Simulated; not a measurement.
# Ir4Y4, a composed functional: a self-consistent calculation at fixed positions

Program: an electronic-structure code (development build), plane waves with its own PAW datasets. The cell is strained, with displaced atoms. It was generated, and needn't be a real material.

## Input

Lengths are in Å, energies in eV and positions fractional. Keys for the starting density, mixing and convergence are left out.

```yaml
crystal:
  lattice:
    - [6.68451, 3.45295, 0.090837]
    - [0.096427, 6.713045, -0.01054]
    - [0.048053, -0.00527, 3.423566]
  atoms:
    - { symbol: Ir, position: [0.999408, 0.992775, 0.000528] }
    - { symbol: Ir, position: [0.000793, 0.496826, 0.997439] }
    - { symbol: Ir, position: [0.493296, 0.250729, 0.005732] }
    - { symbol: Ir, position: [0.500941, 0.748997, 0.997968] }
    - { symbol: "Y", position: [0.249679, 0.12678, 0.506041] }
    - { symbol: "Y", position: [0.250259, 0.628033, 0.50403] }
    - { symbol: "Y", position: [0.752049, 0.371811, 0.502719] }
    - { symbol: "Y", position: [0.750836, 0.870781, 0.492982] }
kpoints:
  mp_grid: { grid: [3, 3, 5], shift: [0.0, 0.5, 0.5] }
magnetization:
  spin_polarized: false
scf:
  occupations: { method: cold, width: 0.03 }
  lower_state_search: "off"
hamiltonian:
  pseudopotentials: { kind: paw }
  xc: { exchange: rpbe, correlation: lyp }
basis:
  ecutwfc: 420
```

## Result

- Free energy: -63162.0238 eV per cell, -7895.2530 eV per atom (its zero depends on the PAW datasets)
- Energy extrapolated to zero smearing: -63162.0241 eV per cell
- Valence electrons: 112
- k-points at the start of the run: 23
- Spin: not polarised

Electrons near each atom are the smooth valence density's integral over a sphere (radii in Å: Ir 1.40, Y 1.40). The spheres may overlap, only waves up to 11 Å⁻¹ are summed, and the values aren't ionic charges.

| Atom | Electrons |
|---|---|
| Ir 1 | 16.05 |
| Ir 2 | 16.05 |
| Ir 3 | 16.03 |
| Ir 4 | 16.04 |
| Y 5 | 9.16 |
| Y 6 | 9.16 |
| Y 7 | 9.13 |
| Y 8 | 9.15 |

Long-wave Fourier components of the smooth valence density, as its integral over the cell times exp(-iG·r), in electrons:

| h k l | d, Å | Re | Im |
|---|---|---|---|
| 1 0 0 | 6.632 | 0.18 | -0.57 |
| 1 1 0 | 6.059 | -0.59 | 0.34 |
| 0 1 0 | 5.920 | -0.17 | 0.47 |
| 2 1 0 | 3.742 | 1.04 | 0.38 |
| 1 -1 0 | 3.644 | 0.68 | -0.19 |
| 0 0 1 | 3.422 | 20.7 | 0.11 |
| 1 2 0 | 3.356 | 20.4 | 1.81 |
| 2 0 0 | 3.316 | 20.3 | 0.99 |
| 1 0 1 | 3.078 | 0.39 | 0.00 |
| 2 2 0 | 3.030 | 0.61 | 0.55 |
| 1 0 -1 | 3.007 | -0.55 | -0.73 |
| 1 1 1 | 2.992 | 0.40 | 0.42 |
| 0 1 -1 | 2.984 | 0.09 | 0.57 |
| 1 1 -1 | 2.968 | -1.13 | 0.42 |

This state isn't known to be the ground state.
